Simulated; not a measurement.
# O8La4AuLi, PBE: a self-consistent calculation at fixed positions

Program: an electronic-structure code (development build), plane waves with its own PAW datasets. The cell is a slab in vacuum. It was generated, and needn't be a real material.

## Input

Lengths are in Å, energies in eV and positions fractional. Keys for the starting density, mixing and convergence are left out.

```yaml
crystal:
  lattice:
    - [6.835642, 0.0, 0.0]
    - [2.524993, -5.278187, 0.0]
    - [0.0, 0.0, 21.51167496]
  atoms:
    - { symbol: O, position: [0.024266, 0.697955, 0.60119191] }
    - { symbol: O, position: [0.004158, 0.18902, 0.47458448] }
    - { symbol: O, position: [0.024452, 0.192856, 0.59355297] }
    - { symbol: O, position: [0.97859, 0.711259, 0.46414563] }
    - { symbol: La, position: [0.28322, 0.861613, 0.40387126] }
    - { symbol: La, position: [0.728791, 0.139809, 0.40369379] }
    - { symbol: La, position: [0.703506, 0.661931, 0.53174855] }
    - { symbol: La, position: [0.353912, 0.309757, 0.53750109] }
    - { symbol: Au, position: [0.977441, 0.996163, 0.54094158] }
    - { symbol: O, position: [0.494251, 0.483865, 0.60460978] }
    - { symbol: O, position: [0.496302, 0.016838, 0.46909425] }
    - { symbol: O, position: [0.468118, 0.528948, 0.46969807] }
    - { symbol: O, position: [0.518764, 0.981697, 0.60486573] }
    - { symbol: Li, position: [0.004073, 0.508544, 0.39513427] }
kpoints:
  mp_grid: { grid: [3, 4, 1], shift: [0.0, 0.0, 0.0] }
magnetization:
  spin_polarized: false
scf:
  occupations: { method: fermi_dirac }
  lower_state_search: "off"
hamiltonian:
  pseudopotentials: { kind: paw }
  xc: pbe
efield:
  axis: 3
  dipole_correction: true
  amplitude: -0.058
basis:
  ecutwfc: 420
```

## Result

- Free energy: -42893.5905 eV per cell, -3063.8279 eV per atom (its zero depends on the PAW datasets)
- Energy extrapolated to zero smearing: -42893.3558 eV per cell
- Valence electrons: 114
- k-points at the start of the run: 7
- Spin: not polarised

Electrons near each atom are the smooth valence density's integral over a sphere (radii in Å: O 0.95, La 1.40, Au 1.40, Li 1.40). The spheres may overlap, only waves up to 11 Å⁻¹ are summed, and the values aren't ionic charges.

| Atom | Electrons |
|---|---|
| O 1 | 5.39 |
| O 2 | 5.70 |
| O 3 | 5.64 |
| O 4 | 5.58 |
| La 5 | 8.22 |
| La 6 | 8.17 |
| La 7 | 8.26 |
| La 8 | 8.53 |
| Au 9 | 18.60 |
| O 10 | 5.40 |
| O 11 | 5.73 |
| O 12 | 5.67 |
| O 13 | 5.44 |
| Li 14 | 2.94 |

Long-wave Fourier components of the smooth valence density, as the integral over the cell of the density times exp(-iG·r), in electrons:

| h k l | d, Å | Re | Im |
|---|---|---|---|
| 0 0 1 | 21.512 | -102 | 5.29 |
| 0 0 2 | 10.756 | 70.2 | -9.89 |
| 0 0 3 | 7.171 | -32.8 | 12.2 |
| 1 0 0 | 6.166 | 8.61 | 1.79 |
| 1 0 1 | 5.928 | -8.47 | -0.04 |
| 1 0 -1 | 5.928 | -8.54 | -3.77 |
| 0 0 4 | 5.378 | 2.57 | -10.7 |
| 1 0 2 | 5.350 | 8.22 | -2.04 |
| 1 0 -2 | 5.350 | 7.91 | 6.41 |
| 1 1 0 | 5.294 | 13.8 | 4.67 |
| 0 1 0 | 5.278 | 17.1 | 0.75 |
| 1 1 1 | 5.141 | -13.8 | -5.62 |
| 1 1 -1 | 5.141 | -10.8 | -2.62 |
| 0 1 1 | 5.126 | -15.0 | -1.67 |

This state isn't known to be the ground state.
